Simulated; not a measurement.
# Sn2S2Ni3, PBE with spin-orbit coupling: a self-consistent calculation at fixed positions

Program: an electronic-structure code (development build), plane waves with its own PAW datasets. The cell is strained, with displaced atoms. It was generated, and needn't be a real material.

## Input

Lengths are in Å, energies in eV and positions fractional. Keys for the starting density, mixing and convergence are left out.

```yaml
crystal:
  lattice:
    - [5.576678, -0.053646, 0.019305]
    - [2.684054, 4.816282, 0.039157]
    - [2.731349, 1.593614, 4.587714]
  atoms:
    - { symbol: Sn, position: [0.491277, 0.512379, 0.476253] }
    - { symbol: S, position: [0.237643, 0.239797, 0.194877] }
    - { symbol: S, position: [0.78427, 0.784221, 0.771436] }
    - { symbol: Sn, position: [0.01997, 0.986237, 0.995458] }
    - { symbol: Ni, position: [0.024272, 0.504262, 0.480583], spin: 2, spin_axis: [0.99995, -0.00962, 0.00346] }
    - { symbol: Ni, position: [0.438295, 0.028548, 0.51919], spin: 2, spin_axis: [0.99995, -0.00962, 0.00346] }
    - { symbol: Ni, position: [0.512242, 0.471004, 0.029544], spin: 2, spin_axis: [0.99995, -0.00962, 0.00346] }
kpoints:
  mp_grid: { grid: [4, 4, 4], shift: [0.0, 0.0, 0.0] }
magnetization:
  noncollinear: true
  spin_orbit: true
scf:
  occupations: { method: fermi_dirac }
hamiltonian:
  pseudopotentials: { kind: paw_fr }
  xc: pbe
basis:
  ecutwfc: 420
```

## Result

The moments were held by a constraint that the input above leaves out: spin_locking {"lock_directions": true}.

- Free energy: -31378.9722 eV per cell, -4482.7103 eV per atom (its zero depends on the PAW datasets)
- Energy extrapolated to zero smearing: -31378.9017 eV per cell
- Valence electrons: 94
- k-points at the start of the run: 64
- Spin: spinor wavefunctions, with every site's spin moment under 0.01 μB

Electrons near each atom are the smooth valence density's integral over a sphere (radii in Å: Sn 1.40, S 1.32, Ni 1.38). The spheres may overlap, only waves up to 11 Å⁻¹ are summed, and the values aren't ionic charges.

| Atom | Electrons |
|---|---|
| Sn 1 | 12.18 |
| S 2 | 5.68 |
| S 3 | 5.33 |
| Sn 4 | 12.15 |
| Ni 5 | 17.86 |
| Ni 6 | 17.89 |
| Ni 7 | 18.03 |

Long-wave Fourier components of the smooth valence density, as its integral over the cell times exp(-iG·r), in electrons:

| h k l | d, Å | Re | Im |
|---|---|---|---|
| 1 0 0 | 4.619 | -13.6 | -9.19 |
| 0 0 1 | 4.568 | -13.7 | -4.01 |
| 0 1 0 | 4.555 | -14.6 | -3.59 |
| 1 1 1 | 4.506 | 43.0 | -2.09 |
| 1 0 1 | 3.975 | -2.52 | 9.26 |
| 0 1 1 | 3.968 | -1.77 | 7.66 |
| 1 1 0 | 3.909 | -1.96 | 1.58 |
| 1 -1 0 | 2.832 | 8.33 | -9.43 |
| 1 0 -1 | 2.814 | 5.36 | 5.90 |
| 2 1 1 | 2.787 | 6.70 | -6.83 |
| 0 1 -1 | 2.787 | 6.98 | -8.05 |
| 1 1 2 | 2.786 | 4.57 | -1.47 |
| 1 2 1 | 2.756 | 5.45 | -0.88 |
| 1 -1 -1 | 2.415 | 33.4 | 2.31 |
